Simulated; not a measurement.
# Li2Cd2Sb2S8, PBE: a self-consistent calculation at fixed positions

Program: an electronic-structure code (development build), plane waves with its own PAW datasets. The cell is a known structure type with other elements put in, at an estimated volume. It was generated, and needn't be a real material.

## Input

Lengths are in Å, energies in eV and positions fractional. Keys for the starting density, mixing and convergence are left out.

```yaml
crystal:
  lattice:
    - [-10.202087, 0.0, 0.0]
    - [0.0, -5.038038, 3.160166]
    - [0.0, 5.038038, 3.160166]
  atoms:
    - { symbol: Li, position: [0.0, 0.0, 0.0] }
    - { symbol: Li, position: [0.5, 0.0, 0.0] }
    - { symbol: Cd, position: [0.25, 0.61211, 0.27383] }
    - { symbol: Cd, position: [0.75, 0.27383, 0.61211] }
    - { symbol: Sb, position: [0.25, 0.2701, 0.7057] }
    - { symbol: Sb, position: [0.75, 0.7057, 0.2701] }
    - { symbol: S, position: [0.5834, 0.9133, 0.4641] }
    - { symbol: S, position: [0.4166, 0.4641, 0.9133] }
    - { symbol: S, position: [0.9166, 0.9133, 0.4641] }
    - { symbol: S, position: [0.0834, 0.4641, 0.9133] }
    - { symbol: S, position: [0.25, 0.9147, 0.7091] }
    - { symbol: S, position: [0.75, 0.7091, 0.9147] }
    - { symbol: S, position: [0.25, 0.1958, 0.3282] }
    - { symbol: S, position: [0.75, 0.3282, 0.1958] }
kpoints:
  mp_grid: { grid: [2, 4, 4], shift: [0.5, 0.0, 0.0] }
magnetization:
  spin_polarized: false
scf:
  occupations: { method: fermi_dirac }
  lower_state_search: "off"
hamiltonian:
  pseudopotentials: { kind: paw }
  xc: pbe
basis:
  ecutwfc: 420
```

## Result

- Free energy: -37104.1726 eV per cell, -2650.2980 eV per atom (its zero depends on the PAW datasets)
- Energy extrapolated to zero smearing: -37104.1726 eV per cell
- Valence electrons: 124
- k-points at the start of the run: 7
- Spin: not polarised

Electrons near each atom are the smooth valence density's integral over a sphere (radii in Å: Li 1.40, Cd 1.40, Sb 1.40, S 1.32). The spheres may overlap, only waves up to 11 Å⁻¹ are summed, and the values aren't ionic charges.

| Atom | Electrons |
|---|---|
| Li 1 | 2.22 |
| Li 2 | 2.22 |
| Cd 3 | 18.77 |
| Cd 4 | 18.77 |
| Sb 5 | 14.25 |
| Sb 6 | 14.25 |
| S 7 | 5.57 |
| S 8 | 5.57 |
| S 9 | 5.57 |
| S 10 | 5.57 |
| S 11 | 5.63 |
| S 12 | 5.63 |
| S 13 | 5.61 |
| S 14 | 5.61 |

Long-wave Fourier components of the smooth valence density, as its integral over the cell times exp(-iG·r), in electrons:

| h k l | d, Å | Re | Im |
|---|---|---|---|
| 0 0 1 | 5.354 | -14.9 | -5.10 |
| 0 1 0 | 5.354 | -14.9 | -5.10 |
| 2 0 0 | 5.101 | -62.6 | 0.00 |
| 0 1 -1 | 5.038 | -43.9 | 0.00 |
| 1 0 1 | 4.741 | 0.88 | -8.14 |
| 1 0 -1 | 4.741 | -0.88 | -8.14 |
| 1 1 0 | 4.741 | -0.88 | 8.14 |
| 1 -1 0 | 4.741 | 0.88 | 8.14 |
| 1 1 -1 | 4.517 | -18.1 | 0.00 |
| 1 -1 1 | 4.517 | 18.1 | 0.00 |
| 2 0 1 | 3.693 | 19.6 | 7.77 |
| 2 0 -1 | 3.693 | 19.6 | -7.77 |
| 2 1 0 | 3.693 | 19.6 | 7.77 |
| 2 -1 0 | 3.693 | 19.6 | -7.77 |

This state isn't known to be the ground state.
